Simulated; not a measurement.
# Cd2P8, BLYP: a self-consistent calculation at fixed positions

Program: an electronic-structure code (development build), plane waves with its own PAW datasets. The cell is a known structure type with other elements put in, at an estimated volume, with no exact symmetry. It was generated, and needn't be a real material.

## Input

Lengths are in Å, energies in eV and positions fractional. Keys for the starting density, mixing and convergence are left out.

```yaml
crystal:
  lattice:
    - [5.37260548, 0.09365191, 0.07199994]
    - [0.09223031, 5.21821249, 0.06412414]
    - [1.38807336, 0.11574776, 7.55779181]
  atoms:
    - { symbol: Cd, position: [0.005309, 0.981696, 0.997954] }
    - { symbol: Cd, position: [0.99861, 0.499201, 0.484506] }
    - { symbol: P, position: [0.275002, 0.307532, 0.765997] }
    - { symbol: P, position: [0.739998, 0.815059, 0.738086] }
    - { symbol: P, position: [0.733483, 0.697457, 0.245898] }
    - { symbol: P, position: [0.246766, 0.186975, 0.247604] }
    - { symbol: P, position: [0.406152, 0.922723, 0.398101] }
    - { symbol: P, position: [0.580349, 0.388401, 0.097743] }
    - { symbol: P, position: [0.599725, 0.104216, 0.597552] }
    - { symbol: P, position: [0.41778, 0.605162, 0.896819] }
kpoints:
  mp_grid: { grid: [4, 4, 3], shift: [0.5, 0.0, 0.0] }
magnetization:
  spin_polarized: false
scf:
  occupations: { method: fermi_dirac }
  lower_state_search: "off"
hamiltonian:
  pseudopotentials: { kind: paw }
  xc: blyp
basis:
  ecutwfc: 420
```

## Result

- Free energy: -22617.9473 eV per cell, -2261.7947 eV per atom (its zero depends on the PAW datasets)
- Energy extrapolated to zero smearing: -22617.9459 eV per cell
- Valence electrons: 80
- k-points at the start of the run: 24
- Spin: not polarised

Electrons near each atom are the smooth valence density's integral over a sphere (radii in Å: Cd 1.40, P 1.39). The spheres may overlap, only waves up to 11 Å⁻¹ are summed, and the values aren't ionic charges.

| Atom | Electrons |
|---|---|
| Cd 1 | 18.71 |
| Cd 2 | 18.69 |
| P 3 | 4.75 |
| P 4 | 4.85 |
| P 5 | 4.65 |
| P 6 | 4.88 |
| P 7 | 4.93 |
| P 8 | 4.78 |
| P 9 | 4.95 |
| P 10 | 4.93 |

Long-wave Fourier components of the smooth valence density, as its integral over the cell times exp(-iG·r), in electrons:

| h k l | d, Å | Re | Im |
|---|---|---|---|
| 0 0 1 | 7.537 | 0.33 | -1.55 |
| 1 0 0 | 5.269 | 21.5 | -0.34 |
| 0 1 0 | 5.215 | 0.70 | 1.31 |
| 1 0 1 | 4.773 | -0.58 | -3.16 |
| 0 1 1 | 4.337 | 24.0 | 3.12 |
| 0 1 -1 | 4.241 | 24.4 | 0.32 |
| 1 0 -1 | 3.973 | 0.08 | 0.47 |
| 0 0 2 | 3.768 | 23.1 | 3.36 |
| 1 1 0 | 3.763 | -6.38 | 1.41 |
| 1 -1 0 | 3.652 | 6.11 | -2.47 |
| 1 1 1 | 3.598 | 28.7 | 3.44 |
| 1 -1 1 | 3.449 | 28.8 | -0.36 |
| 1 0 2 | 3.391 | 32.4 | 2.79 |
| 1 1 -1 | 3.176 | 37.2 | -0.55 |

This state isn't known to be the ground state.
